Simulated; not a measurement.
# YAs, PBE: a self-consistent calculation at fixed positions

Program: an electronic-structure code (development build), plane waves with its own PAW datasets. The system is an isolated atom, molecule or cluster in a periodic box.

## Input

Lengths are in Å, energies in eV and positions fractional. Keys for the starting density, mixing and convergence are left out.

```yaml
crystal:
  lattice:
    - [8.887787, 0.0, 0.0]
    - [0.0, 9.775533, 0.0]
    - [0.0, 0.0, 9.535507]
  atoms:
    - { symbol: "Y", position: [0.886913, 0.232024, 0.418926] }
    - { symbol: As, position: [0.746047, 0.51845, 0.163908] }
kpoints:
  mp_grid: { grid: [1, 1, 1], shift: [0.0, 0.0, 0.0] }
magnetization:
  spin_polarized: false
scf:
  occupations: { method: fermi_dirac }
  lower_state_search: "off"
hamiltonian:
  pseudopotentials: { kind: paw }
  xc: pbe
basis:
  ecutwfc: 420
```

## Result

- Free energy: -8697.9113 eV per cell, -4348.9557 eV per atom (its zero depends on the PAW datasets)
- Energy extrapolated to zero smearing: -8697.6987 eV per cell
- Valence electrons: 26
- k-points at the start of the run: 1
- Spin: not polarised

Electrons near each atom are the smooth valence density's integral over a sphere (radii in Å: Y 1.40, As 1.40). The spheres may overlap, only waves up to 11 Å⁻¹ are summed, and the values aren't ionic charges.

| Atom | Electrons |
|---|---|
| Y 1 | 8.56 |
| As 2 | 13.50 |

Long-wave Fourier components of the smooth valence density, as its integral over the cell times exp(-iG·r), in electrons:

| h k l | d, Å | Re | Im |
|---|---|---|---|
| 0 1 0 | 9.775 | -13.4 | -7.99 |
| 0 0 1 | 9.536 | -0.97 | -17.2 |
| 1 0 0 | 8.888 | 6.84 | 20.6 |
| 0 1 1 | 6.826 | -10.8 | 19.7 |
| 0 1 -1 | 6.826 | -4.89 | -2.84 |
| 1 1 0 | 6.576 | 5.15 | -19.6 |
| 1 -1 0 | 6.576 | -3.10 | -6.39 |
| 1 0 1 | 6.502 | 8.63 | -0.90 |
| 1 0 -1 | 6.502 | -20.4 | 5.02 |
| 1 1 1 | 5.414 | -19.6 | -3.78 |
| 1 1 -1 | 5.414 | 8.13 | -0.01 |
| 1 -1 1 | 5.414 | -2.99 | -11.7 |
| 1 -1 -1 | 5.414 | 12.7 | -13.1 |
| 0 2 0 | 4.888 | 4.83 | -4.47 |

This state isn't known to be the ground state.
